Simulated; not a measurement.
# Ge2Ag2Ba, r2SCAN: a self-consistent calculation at fixed positions

Program: an electronic-structure code (development build), plane waves with its own PAW datasets. The cell matches entry 7209360 of the Crystallography Open Database, at 0.975 times its volume per atom.

## Input

Lengths are in Å, energies in eV and positions fractional. Keys for the starting density, mixing and convergence are left out.

```yaml
crystal:
  lattice:
    - [-2.27102253, 2.27102253, 5.30070542]
    - [2.27102253, -2.27102253, 5.30070542]
    - [2.27102253, 2.27102253, -5.30070542]
  atoms:
    - { symbol: Ge, position: [0.38, 0.38, 0.0] }
    - { symbol: Ge, position: [0.62, 0.62, 0.0] }
    - { symbol: Ag, position: [0.75, 0.25, 0.5] }
    - { symbol: Ag, position: [0.25, 0.75, 0.5] }
    - { symbol: Ba, position: [0.0, 0.0, 0.0] }
kpoints:
  mp_grid: { grid: [4, 4, 6], shift: [0.0, 0.0, 0.0] }
magnetization:
  spin_polarized: false
scf:
  occupations: { method: methfessel_paxton, width: 0.0613 }
  lower_state_search: "off"
hamiltonian:
  pseudopotentials: { kind: paw }
  xc: r2scan
basis:
  ecutwfc: 500
```

## Result

- Free energy: -29779.9297 eV per cell, -5955.9859 eV per atom (its zero depends on the PAW datasets)
- Energy extrapolated to zero smearing: -29779.9297 eV per cell
- Valence electrons: 76
- k-points at the start of the run: 34
- Spin: not polarised

Electrons near each atom are the smooth valence density's integral over a sphere (radii in Å: Ge 1.40, Ag 1.40, Ba 1.40). The spheres may overlap, only waves up to 11 Å⁻¹ are summed, and the values aren't ionic charges.

| Atom | Electrons |
|---|---|
| Ge 1 | 13.03 |
| Ge 2 | 13.03 |
| Ag 3 | 18.18 |
| Ag 4 | 18.18 |
| Ba 5 | 7.38 |

Long-wave Fourier components of the smooth valence density, as its integral over the cell times exp(-iG·r), in electrons:

| h k l | d, Å | Re | Im |
|---|---|---|---|
| 1 1 -1 | 5.301 | -24.6 | 0.00 |
| 0 1 0 | 4.175 | -11.1 | 0.00 |
| 0 1 -1 | 4.175 | -11.1 | 0.00 |
| 1 0 0 | 4.175 | -11.1 | 0.00 |
| 1 0 -1 | 4.175 | -11.1 | 0.00 |
| 0 0 1 | 3.212 | -2.61 | 0.00 |
| 1 -1 0 | 3.212 | -2.61 | 0.00 |
| 1 2 -2 | 2.789 | 14.7 | 0.00 |
| 1 2 -1 | 2.789 | 14.8 | 0.00 |
| 2 1 -2 | 2.789 | 14.7 | 0.00 |
| 2 1 -1 | 2.789 | 14.8 | 0.00 |
| 0 2 -1 | 2.747 | 27.6 | 0.00 |
| 1 1 0 | 2.747 | 27.6 | 0.00 |
| 1 1 -2 | 2.747 | 27.6 | 0.00 |

This state isn't known to be the ground state.
